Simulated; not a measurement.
# Co6B18V6, a composed functional +U: a self-consistent calculation at fixed positions

Program: an electronic-structure code (development build), plane waves with its own PAW datasets. The cell is a slab in vacuum. It was generated, and needn't be a real material.

## Input

Lengths are in Å, energies in eV and positions fractional. Keys for the starting density, mixing and convergence are left out.

```yaml
crystal:
  lattice:
    - [2.870871, 0.0, 0.0]
    - [0.107322, -2.969113, 0.0]
    - [0.0, 0.0, 41.33586733]
  atoms:
    - { symbol: Co, position: [0.22193, 0.26392, 0.20563256] }
    - { symbol: Co, position: [0.181048, 0.898667, 0.41551214] }
    - { symbol: Co, position: [0.078139, 0.52719, 0.62511476] }
    - { symbol: Co, position: [0.678369, 0.383735, 0.37890433] }
    - { symbol: Co, position: [0.601883, 0.014837, 0.58722521] }
    - { symbol: Co, position: [0.539766, 0.615295, 0.79436745] }
    - { symbol: B, position: [0.278545, 0.784798, 0.22746496] }
    - { symbol: B, position: [0.159163, 0.39225, 0.43572817] }
    - { symbol: B, position: [0.087495, 0.041665, 0.64617218] }
    - { symbol: B, position: [0.687492, 0.846671, 0.35425682] }
    - { symbol: B, position: [0.628632, 0.482119, 0.56393894] }
    - { symbol: B, position: [0.530151, 0.116833, 0.77167443] }
    - { symbol: V, position: [0.18364, 0.324568, 0.32293062] }
    - { symbol: V, position: [0.13431, 0.983507, 0.53078318] }
    - { symbol: V, position: [0.03192, 0.596518, 0.74045133] }
    - { symbol: V, position: [0.737597, 0.291052, 0.26121747] }
    - { symbol: V, position: [0.637037, 0.928763, 0.47097735] }
    - { symbol: V, position: [0.587035, 0.593033, 0.68087005] }
    - { symbol: B, position: [0.209764, 0.880787, 0.36629574] }
    - { symbol: B, position: [0.12806, 0.505816, 0.57393949] }
    - { symbol: B, position: [0.043825, 0.120684, 0.78147228] }
    - { symbol: B, position: [0.753495, 0.743225, 0.21936999] }
    - { symbol: B, position: [0.66063, 0.395001, 0.42766203] }
    - { symbol: B, position: [0.593319, 0.040577, 0.63723407] }
    - { symbol: B, position: [0.200778, 0.824571, 0.27989576] }
    - { symbol: B, position: [0.153801, 0.46318, 0.49239562] }
    - { symbol: B, position: [0.048657, 0.09159, 0.70010402] }
    - { symbol: B, position: [0.713691, 0.846011, 0.30363548] }
    - { symbol: B, position: [0.645627, 0.439479, 0.51110711] }
    - { symbol: B, position: [0.550503, 0.095015, 0.72085477] }
kpoints:
  mp_grid: { grid: [6, 6, 1], shift: [0.0, 0.5, 0.0] }
magnetization:
  spin_polarized: false
scf:
  occupations: { method: fermi_dirac }
  lower_state_search: "off"
hamiltonian:
  pseudopotentials: { kind: paw }
  xc: { exchange: r2scan, correlation: pbe }
  hubbard:
    projectors: atomic
    sites:
      - { species: Co, l: d, u_eff: 3.5 }
      - { species: V, l: d, u_eff: 4.48 }
efield:
  axis: 3
  dipole_correction: true
  amplitude: 0.269
basis:
  ecutwfc: 500
```

## Result

- Free energy: -51058.9442 eV per cell, -1701.9648 eV per atom (its zero depends on the PAW datasets)
- Energy extrapolated to zero smearing: -51058.7730 eV per cell
- Valence electrons: 234
- k-points at the start of the run: 18
- Spin: not polarised

Electrons near each atom are the smooth valence density's integral over a sphere (radii in Å: Co 1.39, B 1.15, V 1.40). The spheres may overlap, only waves up to 11 Å⁻¹ are summed, and the values aren't ionic charges.

| Atom | Electrons |
|---|---|
| Co 1 | 17.78 |
| Co 2 | 18.51 |
| Co 3 | 18.38 |
| Co 4 | 18.29 |
| Co 5 | 18.27 |
| Co 6 | 17.79 |
| B 7 | 4.56 |
| B 8 | 4.68 |
| B 9 | 4.61 |
| B 10 | 4.33 |
| B 11 | 4.44 |
| B 12 | 4.50 |
| V 13 | 12.92 |
| V 14 | 13.01 |
| V 15 | 13.05 |
| V 16 | 12.96 |
| V 17 | 12.88 |
| V 18 | 12.96 |
| B 19 | 3.97 |
| B 20 | 3.97 |
| B 21 | 3.90 |
| B 22 | 3.94 |
| B 23 | 4.10 |
| B 24 | 4.03 |
| B 25 | 3.51 |
| B 26 | 3.71 |
| B 27 | 3.63 |
| B 28 | 3.51 |
| B 29 | 3.73 |
| B 30 | 3.66 |

Eigenvalues of the Hubbard occupation matrices (for one spin):

- Co 1 3d: 0.72 0.83 0.87 0.91 0.92
- Co 2 3d: 0.77 0.83 0.86 0.87 0.94
- Co 3 3d: 0.77 0.82 0.86 0.87 0.94
- Co 4 3d: 0.77 0.82 0.85 0.88 0.94
- Co 5 3d: 0.77 0.82 0.86 0.87 0.94
- Co 6 3d: 0.73 0.85 0.85 0.89 0.91
- V 13 3d: 0.37 0.40 0.54 0.64 0.68
- V 14 3d: 0.34 0.41 0.58 0.64 0.67
- V 15 3d: 0.37 0.40 0.60 0.63 0.65
- V 16 3d: 0.34 0.39 0.56 0.64 0.69
- V 17 3d: 0.33 0.42 0.56 0.64 0.67
- V 18 3d: 0.35 0.41 0.55 0.63 0.68

Long-wave Fourier components of the smooth valence density, as its integral over the cell times exp(-iG·r), in electrons:

| h k l | d, Å | Re | Im |
|---|---|---|---|
| 0 0 1 | 41.336 | -108 | 0.98 |
| 0 0 2 | 20.668 | -39.7 | 0.07 |
| 0 0 3 | 13.779 | 11.3 | -1.68 |
| 0 0 4 | 10.334 | 8.07 | 1.63 |
| 0 0 5 | 8.267 | 46.4 | -0.62 |
| 0 0 6 | 6.889 | -25.5 | 0.16 |
| 0 0 7 | 5.905 | -24.2 | 0.32 |
| 0 0 8 | 5.167 | 0.79 | -1.43 |
| 0 0 9 | 4.593 | 3.91 | 2.20 |
| 0 0 10 | 4.134 | 31.2 | -2.01 |
| 0 0 11 | 3.758 | -10.2 | 1.37 |
| 0 0 12 | 3.445 | -18.5 | -0.02 |
| 0 0 13 | 3.180 | -6.42 | -2.35 |
| 0 1 0 | 2.969 | -10.5 | -5.46 |

This state isn't known to be the ground state.
